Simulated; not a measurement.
# Co4Ga4As4, PBE: a self-consistent calculation at fixed positions

Program: an electronic-structure code (development build), plane waves with its own PAW datasets. The cell is a known structure type with other elements put in, at an estimated volume. It was generated, and needn't be a real material.

## Input

Lengths are in Å, energies in eV and positions fractional. Keys for the starting density, mixing and convergence are left out.

```yaml
crystal:
  lattice:
    - [6.836523, 0.0, 0.0]
    - [0.0, 4.264861, 0.0]
    - [0.0, 0.0, 6.843386]
  atoms:
    - { symbol: Co, position: [0.803, 0.25, 0.608] }
    - { symbol: Co, position: [0.697, 0.75, 0.108] }
    - { symbol: Co, position: [0.303, 0.25, 0.892] }
    - { symbol: Co, position: [0.197, 0.75, 0.392] }
    - { symbol: Ga, position: [0.169, 0.25, 0.576] }
    - { symbol: Ga, position: [0.331, 0.75, 0.076] }
    - { symbol: Ga, position: [0.669, 0.25, 0.924] }
    - { symbol: Ga, position: [0.831, 0.75, 0.424] }
    - { symbol: As, position: [0.014, 0.25, 0.183] }
    - { symbol: As, position: [0.486, 0.75, 0.683] }
    - { symbol: As, position: [0.514, 0.25, 0.317] }
    - { symbol: As, position: [0.986, 0.75, 0.817] }
kpoints:
  mp_grid: { grid: [3, 4, 3], shift: [0.0, 0.0, 0.5] }
magnetization:
  spin_polarized: false
scf:
  occupations: { method: fermi_dirac }
  lower_state_search: "off"
hamiltonian:
  pseudopotentials: { kind: paw }
  xc: pbe
basis:
  ecutwfc: 420
```

## Result

- Free energy: -55058.0776 eV per cell, -4588.1731 eV per atom (its zero depends on the PAW datasets)
- Energy extrapolated to zero smearing: -55057.9174 eV per cell
- Valence electrons: 180
- k-points at the start of the run: 12
- Spin: not polarised

Electrons near each atom are the smooth valence density's integral over a sphere (radii in Å: Co 1.39, Ga 1.40, As 1.40). The spheres may overlap, only waves up to 11 Å⁻¹ are summed, and the values aren't ionic charges.

| Atom | Electrons |
|---|---|
| Co 1 | 16.60 |
| Co 2 | 16.60 |
| Co 3 | 16.60 |
| Co 4 | 16.60 |
| Ga 5 | 12.16 |
| Ga 6 | 12.16 |
| Ga 7 | 12.16 |
| Ga 8 | 12.16 |
| As 9 | 13.72 |
| As 10 | 13.72 |
| As 11 | 13.72 |
| As 12 | 13.72 |

Long-wave Fourier components of the smooth valence density, as its integral over the cell times exp(-iG·r), in electrons:

| h k l | d, Å | Re | Im |
|---|---|---|---|
| 1 0 1 | 4.837 | -13.9 | 0.00 |
| 1 0 -1 | 4.837 | -13.9 | 0.00 |
| 0 1 1 | 3.619 | 12.2 | 0.00 |
| 0 1 -1 | 3.619 | -12.2 | 0.00 |
| 0 0 2 | 3.422 | 4.88 | 0.00 |
| 2 0 0 | 3.418 | -20.0 | 0.00 |
| 1 1 1 | 3.199 | -10.7 | 0.00 |
| 1 1 -1 | 3.199 | -10.7 | 0.00 |
| 1 -1 1 | 3.199 | 10.7 | 0.00 |
| 1 -1 -1 | 3.199 | 10.7 | 0.00 |
| 1 0 2 | 3.060 | 18.3 | 0.00 |
| 1 0 -2 | 3.060 | -18.3 | 0.00 |
| 2 0 1 | 3.058 | -11.9 | 0.00 |
| 2 0 -1 | 3.058 | 11.9 | 0.00 |

This state isn't known to be the ground state.
